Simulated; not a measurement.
# Bi4Pr2Au2, a composed functional: a self-consistent calculation at fixed positions

Program: an electronic-structure code (development build), plane waves with its own PAW datasets. The cell is strained, with displaced atoms. It was generated, and needn't be a real material.

## Input

Lengths are in Å, energies in eV and positions fractional. Keys for the starting density, mixing and convergence are left out.

```yaml
crystal:
  lattice:
    - [4.618923, 0.064914, -0.020289]
    - [0.064914, 4.539539, -0.036727]
    - [-0.043307, -0.078391, 9.555544]
  atoms:
    - { symbol: Bi, position: [0.193467, 0.250884, 0.820094] }
    - { symbol: Bi, position: [0.78492, 0.771563, 0.191998] }
    - { symbol: Pr, position: [0.72839, 0.758194, 0.77356] }
    - { symbol: Pr, position: [0.263417, 0.225565, 0.249039] }
    - { symbol: Bi, position: [0.730983, 0.260443, 0.498561] }
    - { symbol: Bi, position: [0.235865, 0.74739, 0.482082] }
    - { symbol: Au, position: [0.739912, 0.21796, 0.000671] }
    - { symbol: Au, position: [0.272314, 0.78973, 0.014651] }
kpoints:
  mp_grid: { grid: [4, 4, 2], shift: [0.0, 0.5, 0.0] }
magnetization:
  spin_polarized: false
scf:
  occupations: { method: fermi_dirac }
  lower_state_search: standard
hamiltonian:
  pseudopotentials: { kind: paw }
  xc: { exchange: r2scan, correlation: pbe }
basis:
  ecutwfc: 500
```

## Result

- Free energy: -89857.4388 eV per cell, -11232.1799 eV per atom (its zero depends on the PAW datasets)
- Energy extrapolated to zero smearing: -89857.1669 eV per cell
- Valence electrons: 124
- k-points at the start of the run: 16
- Spin: not polarised

Electrons near each atom are the smooth valence density's integral over a sphere (radii in Å: Bi 1.40, Pr 1.40, Au 1.40). The spheres may overlap, only waves up to 11 Å⁻¹ are summed, and the values aren't ionic charges.

| Atom | Electrons |
|---|---|
| Bi 1 | 13.01 |
| Bi 2 | 13.02 |
| Pr 3 | 10.43 |
| Pr 4 | 10.51 |
| Bi 5 | 12.92 |
| Bi 6 | 12.93 |
| Au 7 | 18.01 |
| Au 8 | 17.99 |

Long-wave Fourier components of the smooth valence density, as its integral over the cell times exp(-iG·r), in electrons:

| h k l | d, Å | Re | Im |
|---|---|---|---|
| 0 0 1 | 9.554 | 20.9 | -3.97 |
| 0 0 2 | 4.777 | 20.0 | 3.49 |
| 1 0 0 | 4.617 | 0.92 | 0.41 |
| 0 1 0 | 4.538 | 9.12 | -0.20 |
| 1 0 -1 | 4.171 | -0.62 | -0.13 |
| 1 0 1 | 4.144 | -0.22 | 1.64 |
| 0 1 -1 | 4.125 | 2.27 | 2.74 |
| 0 1 1 | 4.074 | 13.5 | -2.29 |
| 1 0 -2 | 3.334 | -14.6 | -1.63 |
| 0 1 -2 | 3.317 | -8.22 | 0.15 |
| 1 0 2 | 3.306 | 4.79 | 0.96 |
| 1 1 0 | 3.283 | 12.5 | -1.06 |
| 0 1 2 | 3.264 | 13.6 | -2.57 |
| 1 -1 0 | 3.192 | -13.3 | 0.12 |

This state isn't known to be the ground state.
